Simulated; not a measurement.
# I6Tl2Hg2, PBE: a self-consistent calculation at fixed positions

Program: an electronic-structure code (development build), plane waves with its own PAW datasets. The cell is a known structure type with other elements put in, at an estimated volume. It was generated, and needn't be a real material.

## Input

Lengths are in Å, energies in eV and positions fractional. Keys for the starting density, mixing and convergence are left out.

```yaml
crystal:
  lattice:
    - [4.545537, 0.0, 0.0]
    - [2.272769, -7.314629, 0.0]
    - [0.0, 0.0, -11.653283]
  atoms:
    - { symbol: I, position: [0.9224, 0.1552, 0.75] }
    - { symbol: I, position: [0.0776, 0.8448, 0.25] }
    - { symbol: Tl, position: [0.2489, 0.5022, 0.75] }
    - { symbol: Tl, position: [0.7511, 0.4978, 0.25] }
    - { symbol: I, position: [0.6436, 0.7128, 0.9435] }
    - { symbol: I, position: [0.3564, 0.2872, 0.4435] }
    - { symbol: I, position: [0.3564, 0.2872, 0.0565] }
    - { symbol: I, position: [0.6436, 0.7128, 0.5565] }
    - { symbol: Hg, position: [0.0, 0.0, 0.0] }
    - { symbol: Hg, position: [0.0, 0.0, 0.5] }
kpoints:
  mp_grid: { grid: [4, 3, 2], shift: [0.5, 0.5, 0.0] }
magnetization:
  spin_polarized: false
scf:
  occupations: { method: cold, width: 0.011 }
  lower_state_search: "off"
hamiltonian:
  pseudopotentials: { kind: paw }
  xc: pbe
basis:
  ecutwfc: 420
```

## Result

- Free energy: -95596.4630 eV per cell, -9559.6463 eV per atom (its zero depends on the PAW datasets)
- Energy extrapolated to zero smearing: -95596.4630 eV per cell
- Valence electrons: 168
- k-points at the start of the run: 12
- Spin: not polarised

Electrons near each atom are the smooth valence density's integral over a sphere (radii in Å: I 1.40, Tl 1.40, Hg 1.40). The spheres may overlap, only waves up to 11 Å⁻¹ are summed, and the values aren't ionic charges.

| Atom | Electrons |
|---|---|
| I 1 | 15.05 |
| I 2 | 15.05 |
| Tl 3 | 11.13 |
| Tl 4 | 11.13 |
| I 5 | 15.04 |
| I 6 | 15.04 |
| I 7 | 15.04 |
| I 8 | 15.04 |
| Hg 9 | 18.34 |
| Hg 10 | 18.34 |

Long-wave Fourier components of the smooth valence density, as its integral over the cell times exp(-iG·r), in electrons:

| h k l | d, Å | Re | Im |
|---|---|---|---|
| 0 1 0 | 7.315 | 16.7 | 0.00 |
| 0 1 1 | 6.195 | 4.18 | 0.00 |
| 0 1 -1 | 6.195 | -4.18 | 0.00 |
| 0 0 2 | 5.827 | 28.3 | 0.00 |
| 0 1 2 | 4.557 | 26.7 | 0.00 |
| 0 1 -2 | 4.557 | 26.7 | 0.00 |
| 1 0 0 | 4.341 | 22.0 | 0.00 |
| 1 1 0 | 4.341 | 22.0 | 0.00 |
| 1 0 1 | 4.068 | -7.61 | 0.00 |
| 1 0 -1 | 4.068 | 7.61 | 0.00 |
| 1 1 1 | 4.068 | 7.61 | 0.00 |
| 1 1 -1 | 4.068 | -7.61 | 0.00 |
| 0 2 0 | 3.657 | -5.54 | 0.00 |
| 0 2 1 | 3.490 | 28.7 | 0.00 |

This state isn't known to be the ground state.
